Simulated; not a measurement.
# S, PBE: a self-consistent calculation at fixed positions

Program: an electronic-structure code (development build), plane waves with its own PAW datasets. The system is an isolated atom, molecule or cluster in a periodic box.

## Input

Lengths are in Å, energies in eV and positions fractional. Keys for the starting density, mixing and convergence are left out.

```yaml
crystal:
  lattice:
    - [5.976919, 0.0, 0.0]
    - [0.0, 8.652627, 0.0]
    - [0.0, 0.0, 7.861873]
  atoms:
    - { symbol: S, position: [0.283413, 0.101629, 0.729036] }
kpoints:
  mp_grid: { grid: [1, 1, 1], shift: [0.0, 0.0, 0.0] }
magnetization:
  spin_polarized: false
scf:
  occupations: { method: fermi_dirac }
  lower_state_search: "off"
hamiltonian:
  pseudopotentials: { kind: paw }
  xc: pbe
basis:
  ecutwfc: 420
```

## Result

- Free energy: -898.3159 eV per cell, -898.3159 eV per atom (its zero depends on the PAW datasets)
- Energy extrapolated to zero smearing: -898.1251 eV per cell
- Valence electrons: 6
- k-points at the start of the run: 1
- Spin: not polarised

Electrons near each atom are the smooth valence density's integral over a sphere (radii in Å: S 1.32). The spheres may overlap, only waves up to 11 Å⁻¹ are summed, and the values aren't ionic charges.

| Atom | Electrons |
|---|---|
| S 1 | 4.70 |

Long-wave Fourier components of the smooth valence density, as its integral over the cell times exp(-iG·r), in electrons:

| h k l | d, Å | Re | Im |
|---|---|---|---|
| 0 1 0 | 8.653 | 4.31 | -3.20 |
| 0 0 1 | 7.862 | -0.69 | 5.20 |
| 1 0 0 | 5.977 | -1.00 | -4.67 |
| 0 1 1 | 5.819 | 2.28 | 4.11 |
| 0 1 -1 | 5.819 | -3.27 | -3.37 |
| 1 1 0 | 4.918 | -3.22 | -2.84 |
| 1 -1 0 | 4.918 | 1.78 | -3.90 |
| 1 0 1 | 4.758 | 4.18 | -0.33 |
| 1 0 -1 | 4.758 | -3.95 | 1.41 |
| 0 2 0 | 4.326 | 1.12 | -3.71 |
| 1 1 1 | 4.169 | 2.84 | -2.48 |
| 1 1 -1 | 4.169 | -2.10 | 3.13 |
| 1 -1 1 | 4.169 | 3.20 | 2.01 |
| 1 -1 -1 | 4.169 | -3.61 | -1.10 |

This state isn't known to be the ground state.
